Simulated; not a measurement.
# Si2SrPd2, r2SCAN: a self-consistent calculation at fixed positions

Program: an electronic-structure code (development build), plane waves with its own PAW datasets. The cell is a slab in vacuum. It was generated, and needn't be a real material.

## Input

Lengths are in Å, energies in eV and positions fractional. Keys for the starting density, mixing and convergence are left out.

```yaml
crystal:
  lattice:
    - [5.908944, 0.0, 0.0]
    - [0.15299, -6.164569, 0.0]
    - [0.0, 0.0, 18.4664067]
  atoms:
    - { symbol: Si, position: [0.312596, 0.748155, 0.46029529] }
    - { symbol: Si, position: [0.940682, 0.742864, 0.53970471] }
    - { symbol: Sr, position: [0.160085, 0.257287, 0.49998049] }
    - { symbol: Pd, position: [0.635413, 0.483541, 0.49350235] }
    - { symbol: Pd, position: [0.641939, 0.015787, 0.49842336] }
kpoints:
  mp_grid: { grid: [3, 3, 1], shift: [0.5, 0.5, 0.0] }
magnetization:
  spin_polarized: false
scf:
  occupations: { method: fermi_dirac }
  lower_state_search: "off"
hamiltonian:
  pseudopotentials: { kind: paw }
  xc: r2scan
efield:
  axis: 3
  dipole_correction: true
basis:
  ecutwfc: 500
```

## Result

- Free energy: -18802.2705 eV per cell, -3760.4541 eV per atom (its zero depends on the PAW datasets)
- Energy extrapolated to zero smearing: -18802.1940 eV per cell
- Valence electrons: 54
- k-points at the start of the run: 5
- Spin: not polarised

Electrons near each atom are the smooth valence density's integral over a sphere (radii in Å: Si 1.40, Sr 1.40, Pd 1.40). The spheres may overlap, only waves up to 11 Å⁻¹ are summed, and the values aren't ionic charges.

| Atom | Electrons |
|---|---|
| Si 1 | 2.95 |
| Si 2 | 2.96 |
| Sr 3 | 7.96 |
| Pd 4 | 17.15 |
| Pd 5 | 17.14 |

Long-wave Fourier components of the smooth valence density, as its integral over the cell times exp(-iG·r), in electrons:

| h k l | d, Å | Re | Im |
|---|---|---|---|
| 0 0 1 | 18.466 | -52.7 | -0.91 |
| 0 0 2 | 9.233 | 49.3 | 1.74 |
| 0 1 0 | 6.165 | -0.52 | -5.04 |
| 0 0 3 | 6.155 | -44.4 | -2.45 |
| 1 0 0 | 5.907 | -15.1 | 16.6 |
| 0 1 1 | 5.847 | 0.41 | 5.70 |
| 0 1 -1 | 5.847 | 0.57 | 4.77 |
| 1 0 1 | 5.626 | 14.7 | -15.1 |
| 1 0 -1 | 5.626 | 15.3 | -17.9 |
| 0 1 2 | 5.127 | -0.25 | -6.63 |
| 0 1 -2 | 5.127 | -0.56 | -4.83 |
| 1 0 2 | 4.976 | -14.3 | 13.6 |
| 1 0 -2 | 4.976 | -15.1 | 18.7 |
| 0 0 4 | 4.617 | 38.8 | 2.99 |

This state isn't known to be the ground state.
